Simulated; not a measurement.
# NClYRu2Ge2, BLYP: a self-consistent calculation at fixed positions

Program: an electronic-structure code (development build), plane waves with its own PAW datasets. The cell is a stack of two films. It was generated, and needn't be a real material.

## Input

Lengths are in Å, energies in eV and positions fractional. Keys for the starting density, mixing and convergence are left out.

```yaml
crystal:
  lattice:
    - [4.056276, -0.113293, 0.025389]
    - [-0.135765, 4.850715, -0.159915]
    - [0.049604, -0.260718, 7.898354]
  atoms:
    - { symbol: "N", position: [0.257764, 0.668483, 0.191413] }
    - { symbol: Cl, position: [0.757169, 0.157418, 0.178242] }
    - { symbol: "Y", position: [0.249382, 0.119136, 0.4803] }
    - { symbol: Ru, position: [0.277896, 0.592771, 0.771973] }
    - { symbol: Ru, position: [0.776619, 0.099649, 0.759843] }
    - { symbol: Ge, position: [0.75159, 0.598579, 0.629026] }
    - { symbol: Ge, position: [0.25612, 0.097571, 0.894141] }
kpoints:
  mp_grid: { grid: [5, 4, 3], shift: [0.0, 0.5, 0.5] }
magnetization:
  spin_polarized: false
scf:
  occupations: { method: fermi_dirac }
  lower_state_search: "off"
hamiltonian:
  pseudopotentials: { kind: paw }
  xc: blyp
basis:
  ecutwfc: 420
```

## Result

- Free energy: -25723.0850 eV per cell, -3674.7264 eV per atom (its zero depends on the PAW datasets)
- Energy extrapolated to zero smearing: -25722.9501 eV per cell
- Valence electrons: 83
- k-points at the start of the run: 30
- Spin: not polarised

Electrons near each atom are the smooth valence density's integral over a sphere (radii in Å: N 1.02, Cl 1.28, Y 1.40, Ru 1.40, Ge 1.40). The spheres may overlap, only waves up to 11 Å⁻¹ are summed, and the values aren't ionic charges.

| Atom | Electrons |
|---|---|
| N 1 | 4.16 |
| Cl 2 | 6.09 |
| Y 3 | 8.69 |
| Ru 4 | 15.25 |
| Ru 5 | 15.38 |
| Ge 6 | 13.37 |
| Ge 7 | 13.27 |

Long-wave Fourier components of the smooth valence density, as its integral over the cell times exp(-iG·r), in electrons:

| h k l | d, Å | Re | Im |
|---|---|---|---|
| 0 0 1 | 7.885 | -0.68 | 35.6 |
| 0 1 0 | 4.837 | 6.13 | -6.32 |
| 0 1 -1 | 4.249 | 9.26 | -2.49 |
| 1 0 0 | 4.051 | -0.35 | -5.88 |
| 0 1 1 | 4.008 | 6.97 | -7.04 |
| 0 0 2 | 3.943 | -20.6 | -0.71 |
| 1 0 1 | 3.618 | -2.13 | -9.91 |
| 1 0 -1 | 3.589 | 1.02 | -9.41 |
| 1 -1 0 | 3.194 | 0.40 | 2.07 |
| 0 1 -2 | 3.159 | -4.83 | -20.2 |
| 1 1 0 | 3.025 | 4.62 | -2.17 |
| 1 -1 1 | 3.014 | -10.0 | 10.0 |
| 0 1 2 | 2.963 | 16.5 | 10.0 |
| 1 -1 -1 | 2.909 | -2.36 | 1.94 |

This state isn't known to be the ground state.
